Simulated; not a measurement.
# Ge2Zr2Se, r2SCAN: a self-consistent calculation at fixed positions

Program: an electronic-structure code (development build), plane waves with its own PAW datasets. The cell is a crystal's, with a point defect. It was generated, and needn't be a real material.

## Input

Lengths are in Å, energies in eV and positions fractional. Keys for the starting density, mixing and convergence are left out.

```yaml
crystal:
  lattice:
    - [3.784801, 0.001514, 0.006281]
    - [0.001514, 3.805276, -0.00751]
    - [0.01392, -0.016643, 8.322822]
  atoms:
    - { symbol: Ge, position: [0.999918, 0.047904, 0.035696] }
    - { symbol: Ge, position: [0.4984, 0.489128, 0.982094] }
    - { symbol: Zr, position: [0.954209, 0.531392, 0.289215] }
    - { symbol: Zr, position: [0.490707, 0.081131, 0.717431] }
    - { symbol: Se, position: [0.516634, 0.908586, 0.370711] }
kpoints:
  mp_grid: { grid: [5, 5, 2], shift: [0.0, 0.5, 0.5] }
magnetization:
  spin_polarized: false
scf:
  occupations: { method: fermi_dirac, width: 0.0903 }
  lower_state_search: "off"
hamiltonian:
  pseudopotentials: { kind: paw }
  xc: r2scan
basis:
  ecutwfc: 500
```

## Result

- Free energy: -22474.9555 eV per cell, -4494.9911 eV per atom (its zero depends on the PAW datasets)
- Energy extrapolated to zero smearing: -22474.9270 eV per cell
- Valence electrons: 68
- k-points at the start of the run: 25
- Spin: not polarised

Electrons near each atom are the smooth valence density's integral over a sphere (radii in Å: Ge 1.40, Zr 1.40, Se 1.40). The spheres may overlap, only waves up to 11 Å⁻¹ are summed, and the values aren't ionic charges.

| Atom | Electrons |
|---|---|
| Ge 1 | 13.00 |
| Ge 2 | 13.01 |
| Zr 3 | 10.16 |
| Zr 4 | 9.73 |
| Se 5 | 15.40 |

Long-wave Fourier components of the smooth valence density, as its integral over the cell times exp(-iG·r), in electrons:

| h k l | d, Å | Re | Im |
|---|---|---|---|
| 0 0 1 | 8.323 | 10.9 | -12.3 |
| 0 0 2 | 4.161 | 6.13 | 11.1 |
| 0 1 0 | 3.805 | 9.05 | 0.71 |
| 1 0 0 | 3.785 | -12.4 | 2.93 |
| 0 1 -1 | 3.466 | -15.7 | -9.56 |
| 0 1 1 | 3.455 | 1.62 | -6.33 |
| 1 0 1 | 3.450 | 10.9 | -9.17 |
| 1 0 -1 | 3.441 | 4.44 | 6.41 |
| 0 1 -2 | 2.814 | 7.23 | -0.48 |
| 1 0 2 | 2.805 | -1.77 | -13.3 |
| 0 1 2 | 2.803 | -9.37 | -3.37 |
| 1 0 -2 | 2.795 | 2.08 | 10.8 |
| 0 0 3 | 2.774 | 30.1 | -9.76 |
| 1 1 0 | 2.684 | -1.06 | -4.78 |

This state isn't known to be the ground state.
